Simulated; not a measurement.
# Rh2, a composed functional: a self-consistent calculation at fixed positions

Program: an electronic-structure code (development build), plane waves with its own PAW datasets. The cell is a known structure type with other elements put in, at an estimated volume. It was generated, and needn't be a real material.

## Input

Lengths are in Å, energies in eV and positions fractional. Keys for the starting density, mixing and convergence are left out.

```yaml
crystal:
  lattice:
    - [2.602397, 0.0, 0.0]
    - [-1.301198, 2.253744, 0.0]
    - [0.0, 0.0, 4.840263]
  atoms:
    - { symbol: Rh, position: [0.33333, 0.66667, 0.25] }
    - { symbol: Rh, position: [0.66666, 0.33333, 0.75] }
kpoints:
  mp_grid: { grid: [8, 8, 4], shift: [0.0, 0.0, 0.0] }
magnetization:
  spin_polarized: false
scf:
  occupations: { method: fermi_dirac }
  lower_state_search: "off"
hamiltonian:
  pseudopotentials: { kind: paw }
  xc: { exchange: r2scan, correlation: pbesol }
basis:
  ecutwfc: 500
```

## Result

- Free energy: -12846.1020 eV per cell, -6423.0510 eV per atom (its zero depends on the PAW datasets)
- Energy extrapolated to zero smearing: -12846.0493 eV per cell
- Valence electrons: 34
- k-points at the start of the run: 30
- Spin: not polarised

Electrons near each atom are the smooth valence density's integral over a sphere (radii in Å: Rh 1.40). The spheres may overlap, only waves up to 11 Å⁻¹ are summed, and the values aren't ionic charges.

| Atom | Electrons |
|---|---|
| Rh 1 | 16.42 |
| Rh 2 | 16.42 |

Long-wave Fourier components of the smooth valence density, as its integral over the cell times exp(-iG·r), in electrons:

| h k l | d, Å | Re | Im |
|---|---|---|---|
| 0 0 2 | 2.420 | -17.2 | 0.00 |
| 0 1 0 | 2.254 | -7.90 | 0.00 |
| 1 0 0 | 2.254 | -7.90 | 0.00 |
| 1 -1 0 | 2.254 | -7.90 | 0.00 |
| 0 1 1 | 2.043 | 11.9 | 0.00 |
| 0 1 -1 | 2.043 | -11.9 | 0.00 |
| 1 0 1 | 2.043 | -11.9 | 0.00 |
| 1 0 -1 | 2.043 | 11.9 | 0.00 |
| 1 -1 1 | 2.043 | 11.9 | 0.00 |
| 1 -1 -1 | 2.043 | -11.9 | 0.00 |
| 0 1 2 | 1.649 | 4.72 | 0.00 |
| 0 1 -2 | 1.649 | 4.72 | 0.00 |
| 1 0 2 | 1.649 | 4.72 | 0.00 |
| 1 0 -2 | 1.649 | 4.72 | 0.00 |

This state isn't known to be the ground state.
